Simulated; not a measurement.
# O4Hg4, a composed functional: a self-consistent calculation at fixed positions

Program: an electronic-structure code (development build), plane waves with its own PAW datasets. The cell is disordered. It was generated, and needn't be a real material.

## Input

Lengths are in Å, energies in eV and positions fractional. Keys for the starting density, mixing and convergence are left out.

```yaml
crystal:
  lattice:
    - [4.617501, -0.205787, 0.253533]
    - [-0.267105, 5.380748, 0.26021]
    - [0.358996, -0.463103, 5.612455]
  atoms:
    - { symbol: O, position: [0.631962, 0.306693, 0.786785] }
    - { symbol: O, position: [0.920024, 0.833974, 0.965348] }
    - { symbol: O, position: [0.054075, 0.668045, 0.641125] }
    - { symbol: O, position: [0.881809, 0.625178, 0.318609] }
    - { symbol: Hg, position: [0.575259, 0.857733, 0.636628] }
    - { symbol: Hg, position: [0.407405, 0.6689, 0.133969] }
    - { symbol: Hg, position: [0.692297, 0.187381, 0.208426] }
    - { symbol: Hg, position: [0.126435, 0.210808, 0.572401] }
kpoints:
  mp_grid: { grid: [4, 4, 3], shift: [0.5, 0.0, 0.0] }
magnetization:
  spin_polarized: false
scf:
  occupations: { method: fermi_dirac }
  lower_state_search: "off"
hamiltonian:
  pseudopotentials: { kind: paw }
  xc: { exchange: slater, correlation: lda }
basis:
  ecutwfc: 420
```

## Result

- Free energy: -56296.1432 eV per cell, -7037.0179 eV per atom (its zero depends on the PAW datasets)
- Energy extrapolated to zero smearing: -56296.0853 eV per cell
- Valence electrons: 104
- k-points at the start of the run: 24
- Spin: not polarised

Electrons near each atom are the smooth valence density's integral over a sphere (radii in Å: O 0.95, Hg 1.40). The spheres may overlap, only waves up to 11 Å⁻¹ are summed, and the values aren't ionic charges.

| Atom | Electrons |
|---|---|
| O 1 | 5.30 |
| O 2 | 5.26 |
| O 3 | 5.25 |
| O 4 | 5.28 |
| Hg 5 | 18.39 |
| Hg 6 | 18.35 |
| Hg 7 | 18.41 |
| Hg 8 | 18.36 |

Long-wave Fourier components of the smooth valence density, as its integral over the cell times exp(-iG·r), in electrons:

| h k l | d, Å | Re | Im |
|---|---|---|---|
| 0 0 1 | 5.599 | -9.89 | -2.97 |
| 0 1 0 | 5.369 | 7.27 | 4.06 |
| 1 0 0 | 4.577 | -12.2 | 10.3 |
| 0 1 -1 | 3.927 | -5.21 | 0.82 |
| 0 1 1 | 3.825 | -9.95 | 17.8 |
| 1 0 1 | 3.770 | -4.14 | 12.7 |
| 1 -1 0 | 3.644 | -7.83 | 20.9 |
| 1 0 -1 | 3.354 | -16.8 | -0.54 |
| 1 1 0 | 3.342 | 1.49 | -2.88 |
| 1 -1 1 | 3.224 | -6.72 | 7.69 |
| 1 1 1 | 2.963 | 32.7 | -7.89 |
| 1 -1 -1 | 2.908 | -6.51 | -16.3 |
| 0 0 2 | 2.800 | -9.42 | -35.6 |
| 1 1 -1 | 2.785 | 18.3 | 32.0 |

This state isn't known to be the ground state.
